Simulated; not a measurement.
# BeC, r2SCAN: a self-consistent calculation at fixed positions

Program: an electronic-structure code (development build), plane waves with its own PAW datasets. The cell is a known structure type with other elements put in, then strained and with its atoms displaced. It was generated, and needn't be a real material.

## Input

Lengths are in Å, energies in eV and positions fractional. Keys for the starting density, mixing and convergence are left out.

```yaml
crystal:
  lattice:
    - [0.001377, 1.915649, 1.884536]
    - [1.868621, 0.024508, 1.861405]
    - [1.900464, 1.924359, -0.007334]
  atoms:
    - { symbol: Be, position: [0.981508, 0.981723, 0.024112] }
    - { symbol: C, position: [0.486312, 0.495342, 0.526261] }
kpoints:
  mp_grid: { grid: [8, 8, 8], shift: [0.5, 0.0, 0.5] }
magnetization:
  spin_polarized: false
scf:
  occupations: { method: methfessel_paxton, width: 0.297 }
  lower_state_search: "off"
hamiltonian:
  pseudopotentials: { kind: paw }
  xc: r2scan
basis:
  ecutwfc: 500
```

## Result

- Free energy: -342.2167 eV per cell, -171.1083 eV per atom (its zero depends on the PAW datasets)
- Energy extrapolated to zero smearing: -342.2158 eV per cell
- Valence electrons: 6
- k-points at the start of the run: 256
- Spin: not polarised

Electrons near each atom are the smooth valence density's integral over a sphere (radii in Å: Be 1.31, C 1.06). The spheres may overlap, only waves up to 11 Å⁻¹ are summed, and the values aren't ionic charges.

| Atom | Electrons |
|---|---|
| Be 1 | 3.21 |
| C 2 | 3.78 |

Long-wave Fourier components of the smooth valence density, as its integral over the cell times exp(-iG·r), in electrons:

| h k l | d, Å | Re | Im |
|---|---|---|---|
| 0 0 1 | 2.200 | -1.28 | 0.22 |
| 1 1 1 | 2.188 | -1.29 | 0.10 |
| 1 0 0 | 2.187 | -1.28 | -0.10 |
| 0 1 0 | 2.151 | -1.27 | -0.01 |
| 1 0 1 | 1.907 | 1.07 | -0.08 |
| 0 1 1 | 1.883 | 1.00 | -0.13 |
| 1 1 0 | 1.876 | 0.98 | 0.12 |
| 1 1 2 | 1.352 | 0.17 | -0.05 |
| 2 1 1 | 1.343 | 0.17 | -0.01 |
| 1 0 -1 | 1.340 | 0.15 | 0.04 |
| 0 1 -1 | 1.332 | 0.16 | 0.03 |
| 1 -1 0 | 1.329 | 0.17 | 0.01 |
| 1 2 1 | 1.319 | 0.15 | -0.02 |
| 2 1 2 | 1.154 | -0.11 | 0.02 |

This state isn't known to be the ground state.
